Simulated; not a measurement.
# Te4Ru, r2SCAN: a self-consistent calculation at fixed positions

Program: an electronic-structure code (development build), plane waves with its own PAW datasets. The cell is a known structure type with other elements put in, then strained and with its atoms displaced. It was generated, and needn't be a real material.

## Input

Lengths are in Å, energies in eV and positions fractional. Keys for the starting density, mixing and convergence are left out.

```yaml
crystal:
  lattice:
    - [4.152643, 4.358394, 0.020776]
    - [4.171867, -4.376701, 0.010755]
    - [-0.014157, -0.004285, -3.730131]
  atoms:
    - { symbol: Te, position: [0.175055, 0.817795, 0.483897] }
    - { symbol: Te, position: [0.803798, 0.188191, 0.511884] }
    - { symbol: Ru, position: [0.996815, 0.005943, 0.000768] }
    - { symbol: Te, position: [0.279891, 0.283575, 0.000248] }
    - { symbol: Te, position: [0.716018, 0.717953, 0.997541] }
kpoints:
  mp_grid: { grid: [3, 3, 5], shift: [0.0, 0.0, 0.0] }
magnetization:
  spin_polarized: false
scf:
  occupations: { method: cold, width: 0.0306 }
  lower_state_search: "off"
hamiltonian:
  pseudopotentials: { kind: paw }
  xc: r2scan
basis:
  ecutwfc: 500
```

## Result

- Free energy: -33867.5872 eV per cell, -6773.5174 eV per atom (its zero depends on the PAW datasets)
- Energy extrapolated to zero smearing: -33867.5879 eV per cell
- Valence electrons: 80
- k-points at the start of the run: 23
- Spin: not polarised

Electrons near each atom are the smooth valence density's integral over a sphere (radii in Å: Te 1.40, Ru 1.40). The spheres may overlap, only waves up to 11 Å⁻¹ are summed, and the values aren't ionic charges.

| Atom | Electrons |
|---|---|
| Te 1 | 14.22 |
| Te 2 | 14.18 |
| Ru 3 | 16.17 |
| Te 4 | 14.16 |
| Te 5 | 14.13 |

Long-wave Fourier components of the smooth valence density, as its integral over the cell times exp(-iG·r), in electrons:

| h k l | d, Å | Re | Im |
|---|---|---|---|
| 0 1 0 | 6.039 | 19.2 | -0.70 |
| 1 0 0 | 6.013 | 19.2 | 0.92 |
| 1 -1 0 | 4.367 | 20.0 | -0.27 |
| 1 1 0 | 4.162 | 14.1 | 0.72 |
| 0 0 1 | 3.730 | 11.6 | -0.19 |
| 1 0 -1 | 3.180 | 0.43 | -0.09 |
| 0 1 -1 | 3.179 | -2.88 | 0.01 |
| 0 1 1 | 3.168 | -0.07 | -0.41 |
| 1 0 1 | 3.160 | -3.02 | -0.65 |
| 0 2 0 | 3.020 | -20.3 | -0.08 |
| 2 0 0 | 3.006 | -20.2 | -1.77 |
| 1 -1 -1 | 2.840 | 40.3 | 1.72 |
| 1 -1 1 | 2.833 | 37.9 | 1.99 |
| 1 1 -1 | 2.788 | -24.5 | -0.74 |

This state isn't known to be the ground state.
